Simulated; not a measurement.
# Y2Si2O7, r2SCAN: a self-consistent calculation at fixed positions

Program: an electronic-structure code (development build), plane waves with its own PAW datasets. The cell is a slab in vacuum. It was generated, and needn't be a real material.

## Input

Lengths are in Å, energies in eV and positions fractional. Keys for the starting density, mixing and convergence are left out.

```yaml
crystal:
  lattice:
    - [4.720851, 0.0, 0.0]
    - [0.528001, -5.618202, 0.0]
    - [0.0, 0.0, 21.51072076]
  atoms:
    - { symbol: "Y", position: [0.064315, 0.651458, 0.40630329] }
    - { symbol: "Y", position: [0.112838, 0.1608, 0.50924473] }
    - { symbol: Si, position: [0.592435, 0.229682, 0.3951518] }
    - { symbol: Si, position: [0.562389, 0.61638, 0.52934682] }
    - { symbol: O, position: [0.65682, 0.74784, 0.58171863] }
    - { symbol: O, position: [0.308065, 0.314909, 0.44119543] }
    - { symbol: O, position: [0.764054, 0.461837, 0.48603845] }
    - { symbol: O, position: [0.767249, 0.018753, 0.43951624] }
    - { symbol: O, position: [0.378398, 0.399707, 0.5671384] }
    - { symbol: O, position: [0.270831, 0.750466, 0.49672149] }
    - { symbol: O, position: [0.936941, 0.125709, 0.6048482] }
kpoints:
  mp_grid: { grid: [4, 3, 1], shift: [0.0, 0.5, 0.0] }
magnetization:
  spin_polarized: false
scf:
  occupations: { method: gaussian, width: 0.0262 }
  lower_state_search: "off"
hamiltonian:
  pseudopotentials: { kind: paw }
  xc: r2scan
efield:
  axis: 3
  dipole_correction: true
basis:
  ecutwfc: 500
```

## Result

- Free energy: -12977.9394 eV per cell, -1179.8127 eV per atom (its zero depends on the PAW datasets)
- Energy extrapolated to zero smearing: -12977.9377 eV per cell
- Valence electrons: 72
- k-points at the start of the run: 7
- Spin: not polarised

Electrons near each atom are the smooth valence density's integral over a sphere (radii in Å: Y 1.40, Si 1.40, O 0.95). The spheres may overlap, only waves up to 11 Å⁻¹ are summed, and the values aren't ionic charges.

| Atom | Electrons |
|---|---|
| Y 1 | 8.73 |
| Y 2 | 9.12 |
| Si 3 | 4.50 |
| Si 4 | 7.99 |
| O 5 | 5.77 |
| O 6 | 5.91 |
| O 7 | 5.91 |
| O 8 | 5.76 |
| O 9 | 5.58 |
| O 10 | 5.81 |
| O 11 | 5.22 |

Long-wave Fourier components of the smooth valence density, as its integral over the cell times exp(-iG·r), in electrons:

| h k l | d, Å | Re | Im |
|---|---|---|---|
| 0 0 1 | 21.511 | -65.0 | -2.75 |
| 0 0 2 | 10.755 | 46.8 | 4.24 |
| 0 0 3 | 7.170 | -24.6 | -4.37 |
| 0 1 0 | 5.618 | -4.77 | -4.51 |
| 0 1 1 | 5.436 | 5.53 | 6.22 |
| 0 1 -1 | 5.436 | 3.69 | 2.16 |
| 0 0 4 | 5.378 | 5.43 | 4.03 |
| 0 1 2 | 4.980 | -5.28 | -6.14 |
| 0 1 -2 | 4.980 | -2.93 | -0.75 |
| 1 0 0 | 4.700 | 5.14 | -2.54 |
| 1 0 1 | 4.592 | -6.27 | 0.92 |
| 1 0 -1 | 4.592 | -2.22 | 5.29 |
| 0 1 3 | 4.422 | 3.62 | 4.18 |
| 0 1 -3 | 4.422 | 2.86 | 1.32 |

This state isn't known to be the ground state.
